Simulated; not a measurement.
# Be3F6, BLYP: a self-consistent calculation at fixed positions

Program: an electronic-structure code (development build), plane waves with its own PAW datasets. The cell is a known structure type with other elements put in, at an estimated volume, with no exact symmetry. It was generated, and needn't be a real material.

## Input

Lengths are in Å, energies in eV and positions fractional. Keys for the starting density, mixing and convergence are left out.

```yaml
crystal:
  lattice:
    - [2.49353725, 4.24291241, 0.04956495]
    - [-2.36043274, 4.16606435, 0.00469953]
    - [0.04926025, 0.0343994, 5.41163948]
  atoms:
    - { symbol: Be, position: [0.503533, 0.502189, 0.989365] }
    - { symbol: Be, position: [0.527574, 0.989486, 0.321476] }
    - { symbol: Be, position: [0.983185, 0.489127, 0.644038] }
    - { symbol: F, position: [0.188903, 0.212716, 0.501091] }
    - { symbol: F, position: [0.805488, 0.409109, 0.830976] }
    - { symbol: F, position: [0.590296, 0.175547, 0.18] }
    - { symbol: F, position: [0.790265, 0.794226, 0.49903] }
    - { symbol: F, position: [0.189346, 0.600167, 0.85188] }
    - { symbol: F, position: [0.417052, 0.804218, 0.180668] }
kpoints:
  mp_grid: { grid: [4, 4, 4], shift: [0.0, 0.0, 0.0] }
magnetization:
  spin_polarized: false
scf:
  occupations: { method: fermi_dirac }
  lower_state_search: "off"
hamiltonian:
  pseudopotentials: { kind: paw }
  xc: blyp
basis:
  ecutwfc: 420
```

## Result

- Free energy: -5156.6383 eV per cell, -572.9598 eV per atom (its zero depends on the PAW datasets)
- Energy extrapolated to zero smearing: -5156.6383 eV per cell
- Valence electrons: 48
- k-points at the start of the run: 36
- Spin: not polarised

Electrons near each atom are the smooth valence density's integral over a sphere (radii in Å: Be 1.31, F 0.96). The spheres may overlap, only waves up to 11 Å⁻¹ are summed, and the values aren't ionic charges.

| Atom | Electrons |
|---|---|
| Be 1 | 4.37 |
| Be 2 | 7.26 |
| Be 3 | 6.28 |
| F 4 | 6.84 |
| F 5 | 6.84 |
| F 6 | 6.88 |
| F 7 | 6.85 |
| F 8 | 6.77 |
| F 9 | 6.83 |

Long-wave Fourier components of the smooth valence density, as its integral over the cell times exp(-iG·r), in electrons:

| h k l | d, Å | Re | Im |
|---|---|---|---|
| 0 0 1 | 5.411 | -0.53 | -0.95 |
| 1 0 0 | 4.260 | -3.08 | 0.76 |
| 1 1 0 | 4.203 | -6.66 | -0.50 |
| 0 1 0 | 4.146 | -2.95 | 0.57 |
| 1 0 1 | 3.384 | -6.35 | 12.7 |
| 1 1 1 | 3.339 | 13.6 | 2.04 |
| 1 0 -1 | 3.312 | -6.07 | -14.1 |
| 0 1 -1 | 3.306 | -6.96 | 13.8 |
| 1 1 -1 | 3.299 | 12.2 | 0.17 |
| 0 1 1 | 3.276 | -6.11 | -12.3 |
| 0 0 2 | 2.705 | -0.50 | 1.38 |
| 2 1 0 | 2.460 | -4.17 | -1.09 |
| 1 -1 0 | 2.426 | -6.30 | 1.27 |
| 1 2 0 | 2.394 | -5.06 | 1.26 |

This state isn't known to be the ground state.
